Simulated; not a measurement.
# Br8P4, PBE: a self-consistent calculation at fixed positions

Program: an electronic-structure code (development build), plane waves with its own PAW datasets. The cell is a known structure type with other elements put in, at an estimated volume. It was generated, and needn't be a real material.

## Input

Lengths are in Å, energies in eV and positions fractional. Keys for the starting density, mixing and convergence are left out.

```yaml
crystal:
  lattice:
    - [6.822618, 0.0, 0.0]
    - [0.0, 7.386059, 0.0]
    - [-1.036163, 0.0, 6.966384]
  atoms:
    - { symbol: Br, position: [0.401, 0.109, 0.216] }
    - { symbol: Br, position: [0.599, 0.609, 0.284] }
    - { symbol: Br, position: [0.599, 0.891, 0.784] }
    - { symbol: Br, position: [0.401, 0.391, 0.716] }
    - { symbol: P, position: [0.214, 0.447, 0.305] }
    - { symbol: P, position: [0.786, 0.947, 0.195] }
    - { symbol: P, position: [0.786, 0.553, 0.695] }
    - { symbol: P, position: [0.214, 0.053, 0.805] }
    - { symbol: Br, position: [0.923, 0.27, 0.005] }
    - { symbol: Br, position: [0.077, 0.77, 0.495] }
    - { symbol: Br, position: [0.077, 0.73, 0.995] }
    - { symbol: Br, position: [0.923, 0.23, 0.505] }
kpoints:
  mp_grid: { grid: [3, 3, 3], shift: [0.0, 0.5, 0.0] }
magnetization:
  spin_polarized: false
scf:
  occupations: { method: fermi_dirac }
  lower_state_search: "off"
hamiltonian:
  pseudopotentials: { kind: paw }
  xc: pbe
basis:
  ecutwfc: 420
```

## Result

- Free energy: -25283.0230 eV per cell, -2106.9186 eV per atom (its zero depends on the PAW datasets)
- Energy extrapolated to zero smearing: -25282.8634 eV per cell
- Valence electrons: 76
- k-points at the start of the run: 10
- Spin: not polarised

Electrons near each atom are the smooth valence density's integral over a sphere (radii in Å: Br 1.40, P 1.39). The spheres may overlap, only waves up to 11 Å⁻¹ are summed, and the values aren't ionic charges.

| Atom | Electrons |
|---|---|
| Br 1 | 5.88 |
| Br 2 | 5.88 |
| Br 3 | 5.88 |
| Br 4 | 5.88 |
| P 5 | 3.68 |
| P 6 | 3.68 |
| P 7 | 3.68 |
| P 8 | 3.68 |
| Br 9 | 5.88 |
| Br 10 | 5.88 |
| Br 11 | 5.88 |
| Br 12 | 5.88 |

Long-wave Fourier components of the smooth valence density, as its integral over the cell times exp(-iG·r), in electrons:

| h k l | d, Å | Re | Im |
|---|---|---|---|
| 1 0 0 | 6.748 | 5.11 | 0.00 |
| 0 1 1 | 5.068 | 4.97 | 0.00 |
| 0 1 -1 | 5.068 | 4.97 | 0.00 |
| 1 1 0 | 4.982 | -2.22 | 0.00 |
| 1 -1 0 | 4.982 | 2.22 | 0.00 |
| 1 1 -1 | 4.278 | -5.18 | 0.00 |
| 1 -1 -1 | 4.278 | -5.18 | 0.00 |
| 1 1 1 | 3.859 | -1.91 | 0.00 |
| 1 -1 1 | 3.859 | -1.91 | 0.00 |
| 0 2 0 | 3.693 | -4.62 | 0.00 |
| 0 0 2 | 3.483 | -5.26 | 0.00 |
| 2 0 0 | 3.374 | 5.01 | 0.00 |
| 1 0 -2 | 3.299 | 18.1 | 0.00 |
| 0 2 1 | 3.263 | -7.88 | 0.00 |

This state isn't known to be the ground state.
